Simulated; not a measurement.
# AgMg2Gd, BLYP: a self-consistent calculation at fixed positions

Program: an electronic-structure code (development build), plane waves with its own PAW datasets. The cell is a known structure type with other elements put in, then strained and with its atoms displaced. It was generated, and needn't be a real material.

## Input

Lengths are in Å, energies in eV and positions fractional. Keys for the starting density, mixing and convergence are left out.

```yaml
crystal:
  lattice:
    - [0.022631, 3.559515, 3.570582]
    - [3.617846, 0.027845, 3.565369]
    - [3.613558, 3.550015, 0.032132]
  atoms:
    - { symbol: Ag, position: [0.006917, 0.093815, 0.979685] }
    - { symbol: Mg, position: [0.269564, 0.263662, 0.28245] }
    - { symbol: Mg, position: [0.810493, 0.704849, 0.691003] }
    - { symbol: Gd, position: [0.613362, 0.463443, 0.458509] }
kpoints:
  mp_grid: { grid: [5, 5, 5], shift: [0.0, 0.0, 0.5] }
magnetization:
  spin_polarized: false
scf:
  occupations: { method: fermi_dirac }
  lower_state_search: "off"
hamiltonian:
  pseudopotentials: { kind: paw }
  xc: blyp
basis:
  ecutwfc: 420
```

## Result

- Free energy: -20805.8316 eV per cell, -5201.4579 eV per atom (its zero depends on the PAW datasets)
- Energy extrapolated to zero smearing: -20805.6525 eV per cell
- Valence electrons: 57
- k-points at the start of the run: 63
- Spin: not polarised

Electrons near each atom are the smooth valence density's integral over a sphere (radii in Å: Ag 1.40, Mg 1.40, Gd 1.40). The spheres may overlap, only waves up to 11 Å⁻¹ are summed, and the values aren't ionic charges.

| Atom | Electrons |
|---|---|
| Ag 1 | 18.13 |
| Mg 2 | 9.05 |
| Mg 3 | 9.11 |
| Gd 4 | 15.98 |

Long-wave Fourier components of the smooth valence density, as its integral over the cell times exp(-iG·r), in electrons:

| h k l | d, Å | Re | Im |
|---|---|---|---|
| 1 1 1 | 4.149 | 5.98 | -4.86 |
| 1 0 0 | 4.114 | 7.32 | 7.41 |
| 0 1 0 | 4.106 | -3.10 | -11.8 |
| 0 0 1 | 4.099 | -2.17 | -1.84 |
| 0 1 1 | 3.604 | 9.92 | -3.13 |
| 1 1 0 | 3.552 | 6.89 | -11.6 |
| 1 0 1 | 3.541 | 9.92 | -1.52 |
| 1 2 1 | 2.539 | 25.3 | -9.30 |
| 1 1 2 | 2.532 | 29.6 | -3.51 |
| 2 1 1 | 2.521 | 26.6 | -16.8 |
| 1 0 -1 | 2.520 | 26.9 | -13.2 |
| 1 -1 0 | 2.519 | 26.1 | -5.86 |
| 0 1 -1 | 2.494 | 29.8 | -7.13 |
| 1 2 2 | 2.177 | -10.8 | -10.6 |

This state isn't known to be the ground state.
